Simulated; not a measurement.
# Se2HoCs, PBE: a self-consistent calculation at fixed positions

Program: an electronic-structure code (development build), plane waves with its own PAW datasets. The cell is a known structure type with other elements put in, then strained and with its atoms displaced. It was generated, and needn't be a real material.

## Input

Lengths are in Å, energies in eV and positions fractional. Keys for the starting density, mixing and convergence are left out.

```yaml
crystal:
  lattice:
    - [2.140245, 3.572487, 0.039199]
    - [-2.080902, 3.538225, -0.094883]
    - [-1.848204, 1.107447, 7.83126]
  atoms:
    - { symbol: Se, position: [0.21983, 0.59199, 0.698678] }
    - { symbol: Se, position: [0.84638, 0.445897, 0.292738] }
    - { symbol: Ho, position: [0.501404, 0.049719, 0.489379] }
    - { symbol: Cs, position: [0.990432, 0.030159, 0.991733] }
kpoints:
  mp_grid: { grid: [5, 5, 3], shift: [0.5, 0.5, 0.5] }
magnetization:
  spin_polarized: false
scf:
  occupations: { method: fermi_dirac }
  lower_state_search: "off"
hamiltonian:
  pseudopotentials: { kind: paw }
  xc: pbe
basis:
  ecutwfc: 420
```

## Result

- Free energy: -27931.6708 eV per cell, -6982.9177 eV per atom (its zero depends on the PAW datasets)
- Energy extrapolated to zero smearing: -27931.3206 eV per cell
- Valence electrons: 62
- k-points at the start of the run: 38
- Spin: not polarised

Electrons near each atom are the smooth valence density's integral over a sphere (radii in Å: Se 1.40, Ho 1.40, Cs 1.40). The spheres may overlap, only waves up to 11 Å⁻¹ are summed, and the values aren't ionic charges.

| Atom | Electrons |
|---|---|
| Se 1 | 15.08 |
| Se 2 | 15.13 |
| Ho 3 | 18.88 |
| Cs 4 | 6.75 |

Long-wave Fourier components of the smooth valence density, as its integral over the cell times exp(-iG·r), in electrons:

| h k l | d, Å | Re | Im |
|---|---|---|---|
| 0 0 1 | 7.895 | -20.6 | -1.13 |
| 0 0 2 | 3.947 | -0.92 | 1.44 |
| 1 0 0 | 3.636 | -1.68 | -1.58 |
| 0 1 1 | 3.525 | -14.4 | 3.45 |
| 1 1 0 | 3.524 | -8.78 | 3.71 |
| 0 1 0 | 3.504 | -3.36 | -2.77 |
| 1 0 -1 | 3.445 | -4.48 | 4.45 |
| 1 1 1 | 3.389 | -4.04 | 2.82 |
| 1 0 1 | 3.176 | 34.5 | -1.96 |
| 1 1 -1 | 3.070 | 35.4 | -13.0 |
| 0 1 2 | 2.993 | 37.9 | -4.07 |
| 0 1 -1 | 2.956 | 5.03 | 2.13 |
| 1 0 -2 | 2.829 | -6.34 | 0.66 |
| 1 1 2 | 2.821 | 0.05 | -0.50 |

This state isn't known to be the ground state.
